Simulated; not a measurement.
# Pt4P8, r2SCAN: a self-consistent calculation at fixed positions

Program: an electronic-structure code (development build), plane waves with its own PAW datasets. The cell is strained, with displaced atoms. It was generated, and needn't be a real material.

## Input

Lengths are in Å, energies in eV and positions fractional. Keys for the starting density, mixing and convergence are left out.

```yaml
crystal:
  lattice:
    - [5.61238, -0.102044, -0.024572]
    - [-0.102044, 5.643129, -0.072118]
    - [-0.024572, -0.072118, 5.594793]
  atoms:
    - { symbol: Pt, position: [0.004082, 0.009918, 0.008081] }
    - { symbol: Pt, position: [0.50566, 0.019505, 0.493111] }
    - { symbol: Pt, position: [0.498651, 0.510808, 0.016314] }
    - { symbol: Pt, position: [0.990428, 0.511986, 0.495788] }
    - { symbol: P, position: [0.383366, 0.36324, 0.391182] }
    - { symbol: P, position: [0.12734, 0.606474, 0.883456] }
    - { symbol: P, position: [0.880031, 0.134471, 0.614658] }
    - { symbol: P, position: [0.635744, 0.875933, 0.125604] }
    - { symbol: P, position: [0.626012, 0.616427, 0.613508] }
    - { symbol: P, position: [0.89254, 0.39346, 0.128742] }
    - { symbol: P, position: [0.133393, 0.893572, 0.376138] }
    - { symbol: P, position: [0.383155, 0.131337, 0.870827] }
kpoints:
  mp_grid: { grid: [3, 3, 3], shift: [0.0, 0.0, 0.0] }
magnetization:
  spin_polarized: false
scf:
  occupations: { method: fermi_dirac, width: 0.0452 }
  lower_state_search: "off"
hamiltonian:
  pseudopotentials: { kind: paw }
  xc: r2scan
basis:
  ecutwfc: 500
```

## Result

- Free energy: -56227.1093 eV per cell, -4685.5924 eV per atom (its zero depends on the PAW datasets)
- Energy extrapolated to zero smearing: -56227.1092 eV per cell
- Valence electrons: 112
- k-points at the start of the run: 14
- Spin: not polarised

Electrons near each atom are the smooth valence density's integral over a sphere (radii in Å: Pt 1.40, P 1.39). The spheres may overlap, only waves up to 11 Å⁻¹ are summed, and the values aren't ionic charges.

| Atom | Electrons |
|---|---|
| Pt 1 | 17.57 |
| Pt 2 | 17.83 |
| Pt 3 | 17.64 |
| Pt 4 | 17.75 |
| P 5 | 5.20 |
| P 6 | 5.03 |
| P 7 | 5.04 |
| P 8 | 5.14 |
| P 9 | 4.96 |
| P 10 | 5.19 |
| P 11 | 5.09 |
| P 12 | 4.98 |

Long-wave Fourier components of the smooth valence density, as its integral over the cell times exp(-iG·r), in electrons:

| h k l | d, Å | Re | Im |
|---|---|---|---|
| 0 1 0 | 5.639 | -0.50 | -1.54 |
| 1 0 0 | 5.609 | 0.09 | 0.86 |
| 0 0 1 | 5.593 | -0.62 | -3.66 |
| 1 -1 0 | 4.051 | 0.36 | -1.64 |
| 0 1 -1 | 4.024 | -0.76 | 1.27 |
| 1 0 -1 | 3.980 | 0.22 | -2.35 |
| 1 0 1 | 3.942 | 0.75 | -1.33 |
| 0 1 1 | 3.921 | 0.24 | 1.35 |
| 1 1 0 | 3.906 | -0.70 | 0.14 |
| 1 -1 1 | 3.300 | 40.4 | 3.34 |
| 1 -1 -1 | 3.263 | 40.2 | 5.35 |
| 1 1 -1 | 3.240 | 40.0 | -2.18 |
| 1 1 1 | 3.166 | 38.7 | -3.73 |
| 0 2 0 | 2.820 | 41.1 | -6.74 |

This state isn't known to be the ground state.
